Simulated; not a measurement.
# As8, PBE: a self-consistent calculation at fixed positions

Program: an electronic-structure code (development build), plane waves with its own PAW datasets. The cell is a slab in vacuum. It was generated, and needn't be a real material.

## Input

Lengths are in Å, energies in eV and positions fractional. Keys for the starting density, mixing and convergence are left out.

```yaml
crystal:
  lattice:
    - [4.920812, 0.0, 0.0]
    - [0.030413, -8.699352, 0.0]
    - [0.0, 0.0, 16.02639]
  atoms:
    - { symbol: As, position: [0.406795, 0.268074, 0.135498] }
    - { symbol: As, position: [0.955727, 0.732155, 0.216212] }
    - { symbol: As, position: [0.910334, 0.24057, 0.038771] }
    - { symbol: As, position: [0.907995, 0.785783, 0.048849] }
    - { symbol: As, position: [0.404455, 0.57168, 0.132303] }
    - { symbol: As, position: [0.907674, 0.101644, 0.218161] }
    - { symbol: As, position: [0.430548, 0.927145, 0.13604] }
    - { symbol: As, position: [0.931884, 0.415387, 0.229984] }
kpoints:
  mp_grid: { grid: [4, 2, 1], shift: [0.0, 0.0, 0.0] }
magnetization:
  spin_polarized: false
scf:
  occupations: { method: fermi_dirac }
  lower_state_search: "off"
hamiltonian:
  pseudopotentials: { kind: paw }
  xc: pbe
basis:
  ecutwfc: 420
```

## Result

- Free energy: -38842.3404 eV per cell, -4855.2926 eV per atom (its zero depends on the PAW datasets)
- Energy extrapolated to zero smearing: -38842.2320 eV per cell
- Valence electrons: 120
- k-points at the start of the run: 6
- Spin: not polarised

Electrons near each atom are the smooth valence density's integral over a sphere (radii in Å: As 1.40). The spheres may overlap, only waves up to 11 Å⁻¹ are summed, and the values aren't ionic charges.

| Atom | Electrons |
|---|---|
| As 1 | 13.67 |
| As 2 | 13.62 |
| As 3 | 13.52 |
| As 4 | 13.57 |
| As 5 | 13.60 |
| As 6 | 13.60 |
| As 7 | 13.55 |
| As 8 | 13.64 |

Long-wave Fourier components of the smooth valence density, as its integral over the cell times exp(-iG·r), in electrons:

| h k l | d, Å | Re | Im |
|---|---|---|---|
| 0 0 1 | 16.026 | 65.6 | -84.5 |
| 0 1 0 | 8.699 | -0.07 | -3.52 |
| 0 0 2 | 8.013 | -20.4 | -71.0 |
| 0 1 1 | 7.646 | 0.71 | 1.21 |
| 0 1 -1 | 7.646 | 5.04 | -3.50 |
| 0 1 2 | 5.894 | 5.79 | -0.12 |
| 0 1 -2 | 5.894 | 4.97 | 2.26 |
| 0 0 3 | 5.342 | -34.1 | -7.93 |
| 1 0 0 | 4.921 | 22.9 | 9.75 |
| 1 0 1 | 4.704 | 9.45 | -11.9 |
| 1 0 -1 | 4.704 | 0.53 | 17.8 |
| 0 1 3 | 4.552 | 4.86 | -5.41 |
| 0 1 -3 | 4.552 | -0.70 | 2.70 |
| 0 2 0 | 4.350 | -22.1 | 2.95 |

This state isn't known to be the ground state.
